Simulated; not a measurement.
# SrPt3Al2, PBE: a self-consistent calculation at fixed positions

Program: an electronic-structure code (development build), plane waves with its own PAW datasets. The cell is strained, with displaced atoms. It was generated, and needn't be a real material.

## Input

Lengths are in Å, energies in eV and positions fractional. Keys for the starting density, mixing and convergence are left out.

```yaml
crystal:
  lattice:
    - [5.678616, 0.024203, -0.042101]
    - [-2.818348, 4.847449, 0.023537]
    - [-0.028949, 0.001974, 3.890001]
  atoms:
    - { symbol: Sr, position: [0.996808, 0.000112, 0.003567] }
    - { symbol: Pt, position: [0.495149, 0.989652, 0.473251] }
    - { symbol: Pt, position: [0.482002, 0.491908, 0.495696] }
    - { symbol: Pt, position: [0.001083, 0.500944, 0.515194] }
    - { symbol: Al, position: [0.658838, 0.324742, 0.011564] }
    - { symbol: Al, position: [0.330668, 0.681281, 0.978325] }
kpoints:
  mp_grid: { grid: [4, 4, 5], shift: [0.0, 0.5, 0.0] }
magnetization:
  spin_polarized: false
scf:
  occupations: { method: fermi_dirac }
  lower_state_search: "off"
hamiltonian:
  pseudopotentials: { kind: paw }
  xc: pbe
basis:
  ecutwfc: 420
```

## Result

- Free energy: -42194.1386 eV per cell, -7032.3564 eV per atom (its zero depends on the PAW datasets)
- Energy extrapolated to zero smearing: -42194.1054 eV per cell
- Valence electrons: 70
- k-points at the start of the run: 40
- Spin: not polarised

Electrons near each atom are the smooth valence density's integral over a sphere (radii in Å: Sr 1.40, Pt 1.40, Al 1.40). The spheres may overlap, only waves up to 11 Å⁻¹ are summed, and the values aren't ionic charges.

| Atom | Electrons |
|---|---|
| Sr 1 | 8.09 |
| Pt 2 | 17.22 |
| Pt 3 | 17.13 |
| Pt 4 | 17.15 |
| Al 5 | 2.55 |
| Al 6 | 2.71 |

Long-wave Fourier components of the smooth valence density, as its integral over the cell times exp(-iG·r), in electrons:

| h k l | d, Å | Re | Im |
|---|---|---|---|
| 1 0 0 | 4.921 | -9.25 | -2.14 |
| 1 -1 0 | 4.884 | -9.45 | 1.50 |
| 0 1 0 | 4.859 | -9.07 | 0.32 |
| 0 0 1 | 3.890 | -31.1 | -1.37 |
| 1 0 -1 | 3.070 | 15.0 | -1.40 |
| 1 -1 -1 | 3.063 | 15.0 | -1.37 |
| 0 1 1 | 3.038 | 15.3 | -2.97 |
| 0 1 -1 | 3.035 | 15.3 | 2.54 |
| 1 0 1 | 3.033 | 14.9 | 4.82 |
| 1 -1 1 | 3.023 | 14.8 | -0.63 |
| 2 -1 0 | 2.839 | -5.19 | -1.51 |
| 1 1 0 | 2.824 | -5.43 | 0.91 |
| 1 -2 0 | 2.804 | -5.28 | 1.10 |
| 2 0 0 | 2.461 | 29.2 | 2.50 |

This state isn't known to be the ground state.
